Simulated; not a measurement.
# F6AgSn, a composed functional: a self-consistent calculation at fixed positions

Program: an electronic-structure code (development build), plane waves with its own PAW datasets. The cell is a known structure type with other elements put in, at an estimated volume. It was generated, and needn't be a real material.

## Input

Lengths are in Å, energies in eV and positions fractional. Keys for the starting density, mixing and convergence are left out.

```yaml
crystal:
  lattice:
    - [5.248273, 0.0, 0.0]
    - [-2.624137, 4.545141, 0.0]
    - [0.0, -3.030091, 4.713995]
  atoms:
    - { symbol: F, position: [0.421, 0.23, 0.249] }
    - { symbol: F, position: [0.019, 0.44, 0.249] }
    - { symbol: F, position: [0.809, 0.828, 0.249] }
    - { symbol: F, position: [0.579, 0.77, 0.751] }
    - { symbol: F, position: [0.981, 0.56, 0.751] }
    - { symbol: F, position: [0.191, 0.172, 0.751] }
    - { symbol: Ag, position: [0.5, 0.0, 0.5] }
    - { symbol: Sn, position: [0.0, 0.0, 0.0] }
kpoints:
  mp_grid: { grid: [4, 5, 4], shift: [0.0, 0.0, 0.5] }
magnetization:
  spin_polarized: false
scf:
  occupations: { method: fermi_dirac }
  lower_state_search: "off"
hamiltonian:
  pseudopotentials: { kind: paw }
  xc: { exchange: { b88: 0.23, pbe: 0.77 }, correlation: lyp }
basis:
  ecutwfc: 420
```

## Result

- Free energy: -18473.4291 eV per cell, -2309.1786 eV per atom (its zero depends on the PAW datasets)
- Energy extrapolated to zero smearing: -18473.3192 eV per cell
- Valence electrons: 75
- k-points at the start of the run: 40
- Spin: not polarised

Electrons near each atom are the smooth valence density's integral over a sphere (radii in Å: F 0.96, Ag 1.40, Sn 1.40). The spheres may overlap, only waves up to 11 Å⁻¹ are summed, and the values aren't ionic charges.

| Atom | Electrons |
|---|---|
| F 1 | 6.67 |
| F 2 | 6.67 |
| F 3 | 6.67 |
| F 4 | 6.67 |
| F 5 | 6.67 |
| F 6 | 6.67 |
| Ag 7 | 17.54 |
| Sn 8 | 12.67 |

Long-wave Fourier components of the smooth valence density, as its integral over the cell times exp(-iG·r), in electrons:

| h k l | d, Å | Re | Im |
|---|---|---|---|
| 0 0 1 | 4.714 | -4.87 | 0.00 |
| 0 1 -1 | 4.327 | 0.91 | 0.00 |
| 1 -1 0 | 4.327 | 0.91 | 0.00 |
| 1 0 0 | 4.327 | 0.91 | 0.00 |
| 0 1 0 | 3.823 | 19.7 | 0.00 |
| 1 -1 1 | 3.823 | 19.7 | 0.00 |
| 1 0 -1 | 3.823 | 19.7 | 0.00 |
| 1 0 1 | 2.791 | 23.0 | 0.00 |
| 1 -1 -1 | 2.791 | 23.0 | 0.00 |
| 0 1 -2 | 2.791 | 23.0 | 0.00 |
| 1 1 -1 | 2.624 | 5.12 | 0.00 |
| 1 -2 1 | 2.624 | 5.12 | 0.00 |
| 2 -1 0 | 2.624 | 5.12 | 0.00 |
| 0 1 1 | 2.401 | -8.43 | 0.00 |

This state isn't known to be the ground state.
